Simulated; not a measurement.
# Zr2Ag2As2, r2SCAN: a self-consistent calculation at fixed positions

Program: an electronic-structure code (development build), plane waves with its own PAW datasets. The cell is a known structure type with other elements put in, at an estimated volume. It was generated, and needn't be a real material.

## Input

Lengths are in Å, energies in eV and positions fractional. Keys for the starting density, mixing and convergence are left out.

```yaml
crystal:
  lattice:
    - [0.0, 3.907832, 0.0]
    - [3.907832, 0.0, 0.0]
    - [1.953916, 1.953916, -7.625466]
  atoms:
    - { symbol: Zr, position: [0.32097, 0.32097, 0.35806] }
    - { symbol: Zr, position: [0.67903, 0.67903, 0.64194] }
    - { symbol: Ag, position: [0.5, 0.0, 0.0] }
    - { symbol: Ag, position: [0.0, 0.5, 0.0] }
    - { symbol: As, position: [0.13029, 0.13029, 0.73942] }
    - { symbol: As, position: [0.86971, 0.86971, 0.26058] }
kpoints:
  mp_grid: { grid: [5, 5, 3], shift: [0.5, 0.5, 0.0] }
magnetization:
  spin_polarized: false
scf:
  occupations: { method: fermi_dirac, width: 0.1425 }
  lower_state_search: "off"
hamiltonian:
  pseudopotentials: { kind: paw }
  xc: r2scan
basis:
  ecutwfc: 500
```

## Result

- Free energy: -33330.8240 eV per cell, -5555.1373 eV per atom (its zero depends on the PAW datasets)
- Energy extrapolated to zero smearing: -33330.7317 eV per cell
- Valence electrons: 92
- k-points at the start of the run: 24
- Spin: not polarised

Electrons near each atom are the smooth valence density's integral over a sphere (radii in Å: Zr 1.40, Ag 1.40, As 1.40). The spheres may overlap, only waves up to 11 Å⁻¹ are summed, and the values aren't ionic charges.

| Atom | Electrons |
|---|---|
| Zr 1 | 9.86 |
| Zr 2 | 9.86 |
| Ag 3 | 18.20 |
| Ag 4 | 18.20 |
| As 5 | 14.27 |
| As 6 | 14.27 |

Long-wave Fourier components of the smooth valence density, as its integral over the cell times exp(-iG·r), in electrons:

| h k l | d, Å | Re | Im |
|---|---|---|---|
| 0 0 1 | 7.625 | 20.3 | 0.00 |
| 0 0 2 | 3.813 | 3.31 | 0.00 |
| 0 1 0 | 3.785 | 9.30 | 0.00 |
| 0 1 1 | 3.785 | 9.30 | 0.00 |
| 1 0 0 | 3.785 | 9.30 | 0.00 |
| 1 0 1 | 3.785 | 9.30 | 0.00 |
| 0 1 2 | 3.098 | -4.24 | 0.00 |
| 0 1 -1 | 3.098 | -4.24 | 0.00 |
| 1 0 2 | 3.098 | -4.24 | 0.00 |
| 1 0 -1 | 3.098 | -4.24 | 0.00 |
| 1 1 1 | 2.763 | 5.84 | 0.00 |
| 1 -1 0 | 2.763 | 5.84 | 0.00 |
| 1 1 0 | 2.598 | -29.8 | 0.00 |
| 1 1 2 | 2.598 | -29.8 | 0.00 |

This state isn't known to be the ground state.
